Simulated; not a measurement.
# Fe2O4, PBE +U: a self-consistent calculation at fixed positions

Program: an electronic-structure code (development build), plane waves with its own PAW datasets. The cell is a known structure type with other elements put in, at an estimated volume. It was generated, and needn't be a real material.

## Input

Lengths are in Å, energies in eV and positions fractional. Keys for the starting density, mixing and convergence are left out.

```yaml
crystal:
  lattice:
    - [4.53075043, 0.0, 0.0]
    - [0.0, 4.53075043, 0.0]
    - [0.0, 0.0, 2.97829639]
  atoms:
    - { symbol: Fe, position: [0.0, 0.0, 0.0], spin: 4.0 }
    - { symbol: Fe, position: [0.5, 0.5, 0.5], spin: 4.0 }
    - { symbol: O, position: [0.304, 0.304, 0.0] }
    - { symbol: O, position: [0.696, 0.696, 0.0] }
    - { symbol: O, position: [0.804, 0.196, 0.5] }
    - { symbol: O, position: [0.196, 0.804, 0.5] }
kpoints:
  mp_grid: { grid: [4, 4, 6], shift: [0.0, 0.0, 0.0] }
magnetization:
  spin_polarized: true
scf:
  occupations: { method: fermi_dirac, width: 0.0402 }
hamiltonian:
  pseudopotentials: { kind: paw }
  xc: pbe
  hubbard:
    projectors: all-electron-ortho-atomic
    sites: [{ species: Fe, l: d, u_eff: 2.8 }]
basis:
  ecutwfc: 420
```

## Result

- Free energy: -11223.7610 eV per cell, -1870.6268 eV per atom (its zero depends on the PAW datasets)
- Energy extrapolated to zero smearing: -11223.7575 eV per cell
- Valence electrons: 56
- k-points at the start of the run: 24
- Spin: collinear
- Total spin moment of the cell: about 8.0 μB

Electrons near each atom are the smooth valence density's integral over a sphere (radii in Å: Fe 1.40, O 0.95). The spheres may overlap, only waves up to 11 Å⁻¹ are summed, and the values aren't ionic charges. The spin moments are the program's own, from other spheres that don't overlap.

| Atom | Electrons | Spin moment, μB |
|---|---|---|
| Fe 1 | 16.26 | 3.39 |
| Fe 2 | 16.26 | 3.39 |
| O 3 | 5.65 | 0.13 |
| O 4 | 5.65 | 0.13 |
| O 5 | 5.65 | 0.13 |
| O 6 | 5.65 | 0.13 |

Long-wave Fourier components of the smooth valence density, as its integral over the cell times exp(-iG·r), in electrons:

| h k l | d, Å | Re | Im |
|---|---|---|---|
| 1 1 0 | 3.204 | 24.9 | 0.00 |
| 1 -1 0 | 3.204 | 24.9 | 0.00 |
| 0 1 1 | 2.489 | 14.7 | 0.00 |
| 0 1 -1 | 2.489 | 14.7 | 0.00 |
| 1 0 1 | 2.489 | 14.7 | 0.00 |
| 1 0 -1 | 2.489 | 14.7 | 0.00 |
| 0 2 0 | 2.265 | 7.71 | 0.00 |
| 2 0 0 | 2.265 | 7.71 | 0.00 |
| 1 1 1 | 2.181 | -12.0 | 0.00 |
| 1 1 -1 | 2.181 | -12.0 | 0.00 |
| 1 -1 1 | 2.181 | 12.0 | 0.00 |
| 1 -1 -1 | 2.181 | 12.0 | 0.00 |
| 1 2 0 | 2.026 | 7.25 | 0.00 |
| 1 -2 0 | 2.026 | -7.25 | 0.00 |

This state isn't known to be the ground state.
